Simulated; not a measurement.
# Cs2Cd2Br5, HSE06: a self-consistent calculation at fixed positions

Program: an electronic-structure code (development build), plane waves with its own PAW datasets. The cell is a crystal's, with a point defect. It was generated, and needn't be a real material.

## Input

Lengths are in Å, energies in eV and positions fractional. Keys for the starting density, mixing and convergence are left out.

```yaml
crystal:
  lattice:
    - [4.05072, 6.836875, 0.156742]
    - [-3.917853, 6.760164, 0.028953]
    - [0.111483, 0.093531, 7.039286]
  atoms:
    - { symbol: Cs, position: [0.308631, 0.33981, 0.617924] }
    - { symbol: Cs, position: [0.643338, 0.693779, 0.159354] }
    - { symbol: Cd, position: [0.001969, 0.024341, 0.369194] }
    - { symbol: Cd, position: [0.004162, 0.992312, 0.874383] }
    - { symbol: Br, position: [0.341461, 0.82914, 0.646798] }
    - { symbol: Br, position: [0.171693, 0.180424, 0.116421] }
    - { symbol: Br, position: [0.869212, 0.341741, 0.598761] }
    - { symbol: Br, position: [0.637166, 0.169968, 0.127849] }
    - { symbol: Br, position: [0.157997, 0.648191, 0.14034] }
kpoints:
  mp_grid: { grid: [2, 2, 2], shift: [0, 0, 0] }
magnetization:
  spin_polarized: false
scf:
  occupations: { method: fermi_dirac }
hamiltonian:
  pseudopotentials: { kind: paw }
  xc: hse06
basis:
  ecutwfc: 420
```

## Result

The hybrid ran on the mesh above. Its free energy and density were then corrected to a 3×3×3 mesh, by adding the change that a PBE run showed between the two meshes.

- Free energy: -41803.0211 eV per cell, -4644.7801 eV per atom (its zero depends on the PAW datasets)
- Valence electrons: 93
- k-points at the start of the run: 8
- Spin: not polarised

Electrons near each atom are the smooth valence density's integral over a sphere (radii in Å: Cs 1.40, Cd 1.40, Br 1.40). The spheres may overlap, only waves up to 11 Å⁻¹ are summed, and the values aren't ionic charges.

| Atom | Electrons |
|---|---|
| Cs 1 | 6.68 |
| Cs 2 | 6.68 |
| Cd 3 | 18.46 |
| Cd 4 | 18.46 |
| Br 5 | 6.07 |
| Br 6 | 6.07 |
| Br 7 | 6.08 |
| Br 8 | 6.04 |
| Br 9 | 6.03 |

Long-wave Fourier components of the smooth valence density, as its integral over the cell times exp(-iG·r), in electrons:

| h k l | d, Å | Re | Im |
|---|---|---|---|
| 0 0 1 | 7.035 | 3.06 | -6.36 |
| 1 0 0 | 6.928 | 32.6 | -8.20 |
| 0 1 0 | 6.816 | 31.4 | -6.89 |
| 1 1 0 | 6.796 | 33.3 | -7.58 |
| 1 0 1 | 5.040 | 5.42 | 2.02 |
| 1 1 1 | 4.954 | 0.58 | 8.50 |
| 0 1 -1 | 4.929 | 2.92 | 6.70 |
| 0 1 1 | 4.862 | 4.89 | 4.37 |
| 1 0 -1 | 4.838 | -5.06 | 2.64 |
| 1 1 -1 | 4.824 | -2.46 | 4.21 |
| 1 -1 0 | 3.982 | 27.1 | 4.06 |
| 2 1 0 | 3.970 | 35.2 | -2.62 |
| 1 2 0 | 3.907 | 35.2 | -2.61 |
| 0 0 2 | 3.517 | -2.77 | 3.59 |

This state isn't known to be the ground state.
